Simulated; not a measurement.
# Gd2O3, r2SCAN +U: a self-consistent calculation at fixed positions

Program: an electronic-structure code (development build), plane waves with its own PAW datasets. The cell is a known structure type with other elements put in, at an estimated volume. It was generated, and needn't be a real material.

## Input

Lengths are in Å, energies in eV and positions fractional. Keys for the starting density, mixing and convergence are left out.

```yaml
crystal:
  lattice:
    - [3.862589, 0.0, 0.0]
    - [-1.931294, 3.3451, 0.0]
    - [0.0, 0.0, 6.015024]
  atoms:
    - { symbol: Gd, position: [0.3333, 0.6667, 0.25], spin: 7.0 }
    - { symbol: Gd, position: [0.6667, 0.3333, 0.75], spin: 7.0 }
    - { symbol: O, position: [0.25, 0.25, 0.0] }
    - { symbol: O, position: [0.75, 0.0, 0.0] }
    - { symbol: O, position: [0.0, 0.75, 0.0] }
kpoints:
  mp_grid: { grid: [5, 5, 3], shift: [0.0, 0.0, 0.5] }
magnetization:
  spin_polarized: true
scf:
  occupations: { method: fermi_dirac }
hamiltonian:
  pseudopotentials: { kind: paw }
  xc: r2scan
  hubbard:
    projectors: all-electron-ortho-atomic
    sites:
      - { species: Gd, l: f, u_eff: 6.28 }
      - { species: O, l: p, u_eff: 0.0 }
    v: [{ species: [Gd, O], l: [f, p], v: 0.94, r_cut: 2.528 }]
basis:
  ecutwfc: 500
```

## Result

- Free energy: -20392.4520 eV per cell, -4078.4904 eV per atom (its zero depends on the PAW datasets)
- Energy extrapolated to zero smearing: -20392.4102 eV per cell
- Valence electrons: 54
- k-points at the start of the run: 24
- Spin: collinear
- Total spin moment of the cell: about 12.9 μB

Electrons near each atom are the smooth valence density's integral over a sphere (radii in Å: Gd 1.40, O 0.95). The spheres may overlap, only waves up to 11 Å⁻¹ are summed, and the values aren't ionic charges. The spin moments are the program's own, from other spheres that don't overlap.

| Atom | Electrons | Spin moment, μB |
|---|---|---|
| Gd 1 | 16.05 | 6.83 |
| Gd 2 | 16.05 | 6.83 |
| O 3 | 5.80 | -0.54 |
| O 4 | 5.80 | -0.54 |
| O 5 | 5.80 | -0.54 |

Long-wave Fourier components of the smooth valence density, as the integral over the cell of the density times exp(-iG·r), in electrons:

| h k l | d, Å | Re | Im |
|---|---|---|---|
| 0 0 1 | 6.015 | 16.7 | 0.00 |
| 0 1 0 | 3.345 | -6.76 | 0.00 |
| 1 0 0 | 3.345 | -6.76 | 0.00 |
| 1 -1 0 | 3.345 | -6.78 | 0.00 |
| 0 0 2 | 3.007 | -7.28 | 0.00 |
| 0 1 1 | 2.923 | 21.9 | 0.00 |
| 0 1 -1 | 2.923 | -13.5 | 0.00 |
| 1 0 1 | 2.923 | -13.5 | 0.00 |
| 1 0 -1 | 2.923 | 21.9 | 0.00 |
| 1 -1 1 | 2.923 | 21.9 | 0.00 |
| 1 -1 -1 | 2.923 | -13.5 | 0.00 |
| 0 1 2 | 2.236 | 11.0 | 0.00 |
| 0 1 -2 | 2.236 | 11.0 | 0.00 |
| 1 0 2 | 2.236 | 11.0 | 0.00 |

This state isn't known to be the ground state.
